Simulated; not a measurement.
# I2Si2Y, r2SCAN: a self-consistent calculation at fixed positions

Program: an electronic-structure code (development build), plane waves with its own PAW datasets. The cell is a known structure type with other elements put in, then strained and with its atoms displaced. It was generated, and needn't be a real material.

## Input

Lengths are in Å, energies in eV and positions fractional. Keys for the starting density, mixing and convergence are left out.

```yaml
crystal:
  lattice:
    - [-0.015539, 4.768605, 0.002152]
    - [4.866038, -0.015539, -0.030781]
    - [2.461894, 2.373972, -5.711652]
  atoms:
    - { symbol: I, position: [0.751225, 0.251722, 0.495925] }
    - { symbol: I, position: [0.255246, 0.760681, 0.497278] }
    - { symbol: Si, position: [0.378641, 0.379719, 0.247269] }
    - { symbol: Si, position: [0.632061, 0.635623, 0.755177] }
    - { symbol: "Y", position: [0.006746, 0.00216, 0.002879] }
kpoints:
  mp_grid: { grid: [4, 4, 3], shift: [0.0, 0.0, 0.5] }
magnetization:
  spin_polarized: false
scf:
  occupations: { method: gaussian, width: 0.1104 }
  lower_state_search: "off"
hamiltonian:
  pseudopotentials: { kind: paw }
  xc: r2scan
basis:
  ecutwfc: 500
```

## Result

- Free energy: -20190.0453 eV per cell, -4038.0091 eV per atom (its zero depends on the PAW datasets)
- Energy extrapolated to zero smearing: -20190.0363 eV per cell
- Valence electrons: 53
- k-points at the start of the run: 26
- Spin: not polarised

Electrons near each atom are the smooth valence density's integral over a sphere (radii in Å: I 1.40, Si 1.40, Y 1.40). The spheres may overlap, only waves up to 11 Å⁻¹ are summed, and the values aren't ionic charges.

| Atom | Electrons |
|---|---|
| I 1 | 15.19 |
| I 2 | 15.18 |
| Si 3 | 3.06 |
| Si 4 | 3.04 |
| Y 5 | 8.58 |

Long-wave Fourier components of the smooth valence density, as its integral over the cell times exp(-iG·r), in electrons:

| h k l | d, Å | Re | Im |
|---|---|---|---|
| 0 0 1 | 5.697 | -20.1 | -0.77 |
| 0 1 1 | 4.495 | 3.09 | -0.03 |
| 0 1 0 | 4.454 | 4.85 | 0.04 |
| 1 0 0 | 4.400 | 3.75 | -0.19 |
| 1 0 1 | 4.397 | 4.36 | -0.30 |
| 1 -1 0 | 3.417 | -13.7 | -0.55 |
| 1 1 1 | 3.395 | -13.6 | 0.16 |
| 0 1 2 | 3.013 | 7.15 | -0.33 |
| 0 1 -1 | 2.975 | 5.93 | 0.02 |
| 1 0 -1 | 2.972 | 6.56 | -0.14 |
| 1 0 2 | 2.970 | 5.88 | -0.47 |
| 1 -1 -1 | 2.943 | 24.9 | -0.10 |
| 1 1 2 | 2.927 | 24.8 | -0.80 |
| 1 -1 1 | 2.918 | 24.7 | 0.55 |

This state isn't known to be the ground state.
